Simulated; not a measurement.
# B4Ru4Er4, PBE: a self-consistent calculation at fixed positions

Program: an electronic-structure code (development build), plane waves with its own PAW datasets. The cell is disordered. It was generated, and needn't be a real material.

## Input

Lengths are in Å, energies in eV and positions fractional. Keys for the starting density, mixing and convergence are left out.

```yaml
crystal:
  lattice:
    - [4.695434, -0.141202, -1.024772]
    - [0.452635, 6.181308, 1.822424]
    - [-0.233537, -0.129178, 6.278475]
  atoms:
    - { symbol: B, position: [0.220509, 0.097752, 0.806223] }
    - { symbol: B, position: [0.381973, 0.352101, 0.773509] }
    - { symbol: B, position: [0.023416, 0.383515, 0.595835] }
    - { symbol: B, position: [0.083291, 0.664413, 0.541748] }
    - { symbol: Ru, position: [0.909624, 0.050068, 0.437877] }
    - { symbol: Ru, position: [0.802538, 0.061889, 0.917841] }
    - { symbol: Ru, position: [0.584739, 0.295288, 0.525206] }
    - { symbol: Ru, position: [0.734318, 0.763328, 0.243863] }
    - { symbol: Er, position: [0.575053, 0.752585, 0.639242] }
    - { symbol: Er, position: [0.327433, 0.086481, 0.204542] }
    - { symbol: Er, position: [0.75217, 0.409988, 0.081868] }
    - { symbol: Er, position: [0.195291, 0.726007, 0.984558] }
kpoints:
  mp_grid: { grid: [4, 3, 3], shift: [0.5, 0.0, 0.5] }
magnetization:
  spin_polarized: false
scf:
  occupations: { method: fermi_dirac }
  lower_state_search: "off"
hamiltonian:
  pseudopotentials: { kind: paw }
  xc: pbe
basis:
  ecutwfc: 420
```

## Result

- Free energy: -72478.6307 eV per cell, -6039.8859 eV per atom (its zero depends on the PAW datasets)
- Energy extrapolated to zero smearing: -72477.6727 eV per cell
- Valence electrons: 164
- k-points at the start of the run: 18
- Spin: not polarised

Electrons near each atom are the smooth valence density's integral over a sphere (radii in Å: B 1.15, Ru 1.40, Er 1.40). The spheres may overlap, only waves up to 11 Å⁻¹ are summed, and the values aren't ionic charges.

| Atom | Electrons |
|---|---|
| B 1 | 2.87 |
| B 2 | 3.07 |
| B 3 | 2.89 |
| B 4 | 2.82 |
| Ru 5 | 15.35 |
| Ru 6 | 15.34 |
| Ru 7 | 15.38 |
| Ru 8 | 15.46 |
| Er 9 | 20.33 |
| Er 10 | 20.46 |
| Er 11 | 20.42 |
| Er 12 | 20.32 |

Long-wave Fourier components of the smooth valence density, as its integral over the cell times exp(-iG·r), in electrons:

| h k l | d, Å | Re | Im |
|---|---|---|---|
| 0 1 0 | 6.232 | 18.8 | 6.18 |
| 0 0 1 | 5.873 | 12.0 | -14.8 |
| 0 1 1 | 4.977 | -16.9 | -2.83 |
| 1 0 0 | 4.652 | -12.8 | 26.6 |
| 1 0 -1 | 4.198 | 13.5 | -6.35 |
| 1 1 0 | 3.816 | 14.7 | -9.17 |
| 0 1 -1 | 3.804 | 4.22 | 13.2 |
| 1 -1 -1 | 3.742 | 1.98 | -12.1 |
| 1 -1 0 | 3.645 | -1.58 | -8.49 |
| 1 1 -1 | 3.269 | 19.6 | -15.6 |
| 1 0 1 | 3.267 | 13.3 | -15.5 |
| 1 1 1 | 3.135 | 2.43 | 12.4 |
| 0 2 0 | 3.116 | -19.4 | -9.25 |
| 0 2 1 | 3.112 | 5.49 | -16.4 |

This state isn't known to be the ground state.
